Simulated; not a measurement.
# O6H6Y2, PBE: a self-consistent calculation at fixed positions

Program: an electronic-structure code (development build), plane waves with its own PAW datasets. The cell is strained, with displaced atoms. It was generated, and needn't be a real material.

## Input

Lengths are in Å, energies in eV and positions fractional. Keys for the starting density, mixing and convergence are left out.

```yaml
crystal:
  lattice:
    - [6.34133, 0.103629, -0.15084]
    - [-3.080919, 5.337121, 0.13671]
    - [-0.085382, 0.04006, 3.584252]
  atoms:
    - { symbol: O, position: [0.394366, 0.310739, 0.250471] }
    - { symbol: O, position: [0.072848, 0.391234, 0.746906] }
    - { symbol: O, position: [0.696297, 0.084141, 0.253617] }
    - { symbol: O, position: [0.605327, 0.697183, 0.746285] }
    - { symbol: O, position: [0.915148, 0.611755, 0.246866] }
    - { symbol: O, position: [0.311897, 0.925256, 0.736697] }
    - { symbol: H, position: [0.258605, 0.149281, 0.235884] }
    - { symbol: H, position: [0.116921, 0.261549, 0.748439] }
    - { symbol: H, position: [0.853421, 0.106429, 0.241275] }
    - { symbol: H, position: [0.73428, 0.848205, 0.762355] }
    - { symbol: H, position: [0.872848, 0.740207, 0.256742] }
    - { symbol: H, position: [0.140801, 0.888865, 0.744266] }
    - { symbol: "Y", position: [0.330261, 0.672154, 0.24801] }
    - { symbol: "Y", position: [0.66484, 0.326823, 0.772972] }
kpoints:
  mp_grid: { grid: [3, 4, 5], shift: [0.0, 0.0, 0.0] }
magnetization:
  spin_polarized: false
scf:
  occupations: { method: fermi_dirac }
  lower_state_search: "off"
hamiltonian:
  pseudopotentials: { kind: paw }
  xc: pbe
basis:
  ecutwfc: 420
```

## Result

- Free energy: -11208.9846 eV per cell, -800.6418 eV per atom (its zero depends on the PAW datasets)
- Energy extrapolated to zero smearing: -11208.9846 eV per cell
- Valence electrons: 64
- k-points at the start of the run: 31
- Spin: not polarised

Electrons near each atom are the smooth valence density's integral over a sphere (radii in Å: O 0.95, H 0.66, Y 1.40). The spheres may overlap, only waves up to 11 Å⁻¹ are summed, and the values aren't ionic charges.

| Atom | Electrons |
|---|---|
| O 1 | 5.88 |
| O 2 | 5.86 |
| O 3 | 5.90 |
| O 4 | 5.94 |
| O 5 | 5.87 |
| O 6 | 5.85 |
| H 7 | 1.11 |
| H 8 | 1.07 |
| H 9 | 1.14 |
| H 10 | 1.28 |
| H 11 | 1.10 |
| H 12 | 0.99 |
| Y 13 | 8.79 |
| Y 14 | 8.83 |

Long-wave Fourier components of the smooth valence density, as its integral over the cell times exp(-iG·r), in electrons:

| h k l | d, Å | Re | Im |
|---|---|---|---|
| 1 0 0 | 5.542 | -9.45 | 0.41 |
| 0 1 0 | 5.386 | -8.58 | -0.11 |
| 1 -1 0 | 5.381 | -9.94 | -0.03 |
| 0 0 1 | 3.580 | 0.40 | -0.08 |
| 1 1 0 | 3.170 | -0.46 | -0.07 |
| 2 -1 0 | 3.167 | -1.06 | 0.23 |
| 1 -2 0 | 3.079 | 0.07 | -0.30 |
| 1 -1 -1 | 3.056 | -1.28 | -0.21 |
| 1 0 -1 | 3.049 | 1.25 | 1.08 |
| 0 1 1 | 3.015 | 1.00 | -0.47 |
| 1 0 1 | 2.967 | -1.48 | 0.71 |
| 0 1 -1 | 2.950 | -2.32 | -1.03 |
| 1 -1 1 | 2.911 | 0.83 | -0.91 |
| 2 0 0 | 2.771 | -5.83 | 0.47 |

This state isn't known to be the ground state.
